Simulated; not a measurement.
# CaMg2Sb2, r2SCAN: a self-consistent calculation at fixed positions

Program: an electronic-structure code (development build), plane waves with its own PAW datasets. The cell is strained, with displaced atoms. It was generated, and needn't be a real material.

## Input

Lengths are in Å, energies in eV and positions fractional. Keys for the starting density, mixing and convergence are left out.

```yaml
crystal:
  lattice:
    - [4.624173, 0.064361, -0.018204]
    - [-2.256348, 4.034094, -0.067346]
    - [-0.029611, -0.143589, 7.280412]
  atoms:
    - { symbol: Ca, position: [0.958427, 0.985687, 0.003827] }
    - { symbol: Mg, position: [0.327291, 0.688974, 0.627915] }
    - { symbol: Mg, position: [0.673106, 0.32368, 0.382855] }
    - { symbol: Sb, position: [0.331845, 0.643203, 0.266024] }
    - { symbol: Sb, position: [0.624119, 0.338931, 0.759578] }
kpoints:
  mp_grid: { grid: [5, 5, 3], shift: [0.0, 0.5, 0.5] }
magnetization:
  spin_polarized: false
scf:
  occupations: { method: fermi_dirac, width: 0.0166 }
  lower_state_search: "off"
hamiltonian:
  pseudopotentials: { kind: paw }
  xc: r2scan
basis:
  ecutwfc: 500
```

## Result

- Free energy: -18676.8666 eV per cell, -3735.3733 eV per atom (its zero depends on the PAW datasets)
- Energy extrapolated to zero smearing: -18676.8666 eV per cell
- Valence electrons: 60
- k-points at the start of the run: 38
- Spin: not polarised

Electrons near each atom are the smooth valence density's integral over a sphere (radii in Å: Ca 1.40, Mg 1.40, Sb 1.40). The spheres may overlap, only waves up to 11 Å⁻¹ are summed, and the values aren't ionic charges.

| Atom | Electrons |
|---|---|
| Ca 1 | 8.36 |
| Mg 2 | 8.99 |
| Mg 3 | 8.96 |
| Sb 4 | 13.36 |
| Sb 5 | 13.35 |

Long-wave Fourier components of the smooth valence density, as the integral over the cell of the density times exp(-iG·r), in electrons:

| h k l | d, Å | Re | Im |
|---|---|---|---|
| 0 0 1 | 7.276 | -5.01 | 0.29 |
| 1 0 0 | 4.066 | -14.2 | -0.09 |
| 0 1 0 | 4.063 | -12.5 | 0.15 |
| 1 -1 0 | 3.971 | -9.55 | 0.25 |
| 0 0 2 | 3.638 | -13.5 | 2.99 |
| 0 1 -1 | 3.607 | 4.02 | -1.62 |
| 1 0 -1 | 3.589 | 18.1 | 5.27 |
| 1 0 1 | 3.512 | 4.60 | 0.07 |
| 1 -1 1 | 3.505 | 24.0 | 0.95 |
| 0 1 1 | 3.491 | 17.8 | 0.39 |
| 1 -1 -1 | 3.468 | 2.13 | -0.80 |
| 0 1 -2 | 2.764 | 2.44 | 2.56 |
| 1 0 -2 | 2.746 | 25.7 | 5.11 |
| 1 -1 2 | 2.700 | 19.5 | -0.01 |

This state isn't known to be the ground state.
